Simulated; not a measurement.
# Os2LuSi2, a composed functional: a self-consistent calculation at fixed positions

Program: an electronic-structure code (development build), plane waves with its own PAW datasets. The cell is strained, with displaced atoms. It was generated, and needn't be a real material.

## Input

Lengths are in Å, energies in eV and positions fractional. Keys for the starting density, mixing and convergence are left out.

```yaml
crystal:
  lattice:
    - [-0.056235, 3.928671, -0.008302]
    - [4.005257, -0.056235, -0.030693]
    - [2.010173, 1.945864, -4.578489]
  atoms:
    - { symbol: Os, position: [0.725043, 0.321075, 0.482046] }
    - { symbol: Os, position: [0.232474, 0.755351, 0.490741] }
    - { symbol: Lu, position: [0.959042, 0.97823, 0.006558] }
    - { symbol: Si, position: [0.356112, 0.381323, 0.208437] }
    - { symbol: Si, position: [0.626715, 0.608857, 0.768045] }
kpoints:
  mp_grid: { grid: [5, 5, 4], shift: [0.5, 0.5, 0.5] }
magnetization:
  spin_polarized: false
scf:
  occupations: { method: fermi_dirac, width: 0.0121 }
  lower_state_search: "off"
hamiltonian:
  pseudopotentials: { kind: paw }
  xc: { exchange: rpw86, correlation: vwn5 }
basis:
  ecutwfc: 420
```

## Result

- Free energy: -39308.1387 eV per cell, -7861.6277 eV per atom (its zero depends on the PAW datasets)
- Energy extrapolated to zero smearing: -39308.1381 eV per cell
- Valence electrons: 65
- k-points at the start of the run: 50
- Spin: not polarised

Electrons near each atom are the smooth valence density's integral over a sphere (radii in Å: Os 1.40, Lu 1.40, Si 1.40). The spheres may overlap, only waves up to 11 Å⁻¹ are summed, and the values aren't ionic charges.

| Atom | Electrons |
|---|---|
| Os 1 | 15.52 |
| Os 2 | 15.48 |
| Lu 3 | 23.16 |
| Si 4 | 4.74 |
| Si 5 | 4.89 |

Long-wave Fourier components of the smooth valence density, as its integral over the cell times exp(-iG·r), in electrons:

| h k l | d, Å | Re | Im |
|---|---|---|---|
| 0 0 1 | 4.559 | -3.11 | -2.92 |
| 0 1 1 | 3.687 | 20.1 | 0.93 |
| 0 1 0 | 3.645 | 11.8 | 3.62 |
| 1 0 1 | 3.613 | 16.6 | 3.92 |
| 1 0 0 | 3.601 | 15.5 | 4.66 |
| 1 -1 0 | 2.844 | 2.89 | -4.21 |
| 1 1 1 | 2.765 | 0.60 | 6.38 |
| 0 1 2 | 2.439 | 13.3 | 1.06 |
| 1 -1 -1 | 2.422 | 28.0 | 6.35 |
| 1 0 2 | 2.409 | 13.9 | 2.32 |
| 1 -1 1 | 2.405 | 27.2 | 7.23 |
| 0 1 -1 | 2.403 | 18.1 | 1.55 |
| 1 0 -1 | 2.398 | 14.6 | 4.31 |
| 1 1 2 | 2.379 | 27.9 | 5.45 |

This state isn't known to be the ground state.
